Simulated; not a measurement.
# Gd2S4Li2, PBE: a self-consistent calculation at fixed positions

Program: an electronic-structure code (development build), plane waves with its own PAW datasets. The cell is a known structure type with other elements put in, at an estimated volume. It was generated, and needn't be a real material.

## Input

Lengths are in Å, energies in eV and positions fractional. Keys for the starting density, mixing and convergence are left out.

```yaml
crystal:
  lattice:
    - [3.88294117, 0.0, 0.0]
    - [-3.88294218, 6.72545429, 0.0]
    - [-1.94147109, 1.12090568, 6.53367165]
  atoms:
    - { symbol: Gd, position: [0.0, 0.0, 0.0] }
    - { symbol: Gd, position: [0.0, 0.5, 0.0] }
    - { symbol: S, position: [0.25731, 0.371345, 0.77193] }
    - { symbol: S, position: [0.25731, 0.871345, 0.77193] }
    - { symbol: S, position: [0.74269, 0.128655, 0.22807] }
    - { symbol: S, position: [0.74269, 0.628655, 0.22807] }
    - { symbol: Li, position: [0.5, 0.25, 0.5] }
    - { symbol: Li, position: [0.5, 0.75, 0.5] }
kpoints:
  mp_grid: { grid: [5, 3, 3], shift: [0.0, 0.5, 0.5] }
magnetization:
  spin_polarized: true
scf:
  occupations: { method: fermi_dirac, width: 0.0492 }
hamiltonian:
  pseudopotentials: { kind: paw }
  xc: pbe
total_charge: 1
basis:
  ecutwfc: 420
```

## Result

- Free energy: -22702.8872 eV per cell, -2837.8609 eV per atom (its zero depends on the PAW datasets)
- Energy extrapolated to zero smearing: -22702.8715 eV per cell
- Valence electrons: 65
- k-points at the start of the run: 23
- Spin: collinear
- Total spin moment of the cell: about 13.0 μB

Electrons near each atom are the smooth valence density's integral over a sphere (radii in Å: Gd 1.40, S 1.32, Li 1.40). The spheres may overlap, only waves up to 11 Å⁻¹ are summed, and the values aren't ionic charges. The spin moments are the program's own, from other spheres that don't overlap.

| Atom | Electrons | Spin moment, μB |
|---|---|---|
| Gd 1 | 15.74 | 6.85 |
| Gd 2 | 15.74 | 6.85 |
| S 3 | 5.33 | -0.18 |
| S 4 | 5.33 | -0.18 |
| S 5 | 5.33 | -0.18 |
| S 6 | 5.33 | -0.18 |
| Li 7 | 2.34 | -0.01 |
| Li 8 | 2.34 | -0.01 |

Long-wave Fourier components of the smooth valence density, as its integral over the cell times exp(-iG·r), in electrons:

| h k l | d, Å | Re | Im |
|---|---|---|---|
| 0 0 1 | 6.534 | 28.9 | 0.00 |
| 0 2 0 | 3.314 | 18.1 | 0.00 |
| 1 0 0 | 3.314 | 18.1 | 0.00 |
| 1 -2 -1 | 3.314 | 18.1 | 0.00 |
| 0 0 2 | 3.267 | 14.4 | 0.00 |
| 0 2 1 | 3.181 | 13.8 | 0.00 |
| 1 0 -1 | 3.181 | 13.9 | 0.00 |
| 1 -2 0 | 3.181 | 13.9 | 0.00 |
| 0 2 -1 | 2.773 | 31.8 | 0.00 |
| 1 0 1 | 2.773 | 31.8 | 0.00 |
| 1 -2 -2 | 2.773 | 31.8 | 0.00 |
| 1 0 -2 | 2.552 | 12.6 | 0.00 |
| 1 -2 1 | 2.552 | 12.6 | 0.00 |
| 0 2 2 | 2.552 | 12.6 | 0.00 |

This state isn't known to be the ground state.
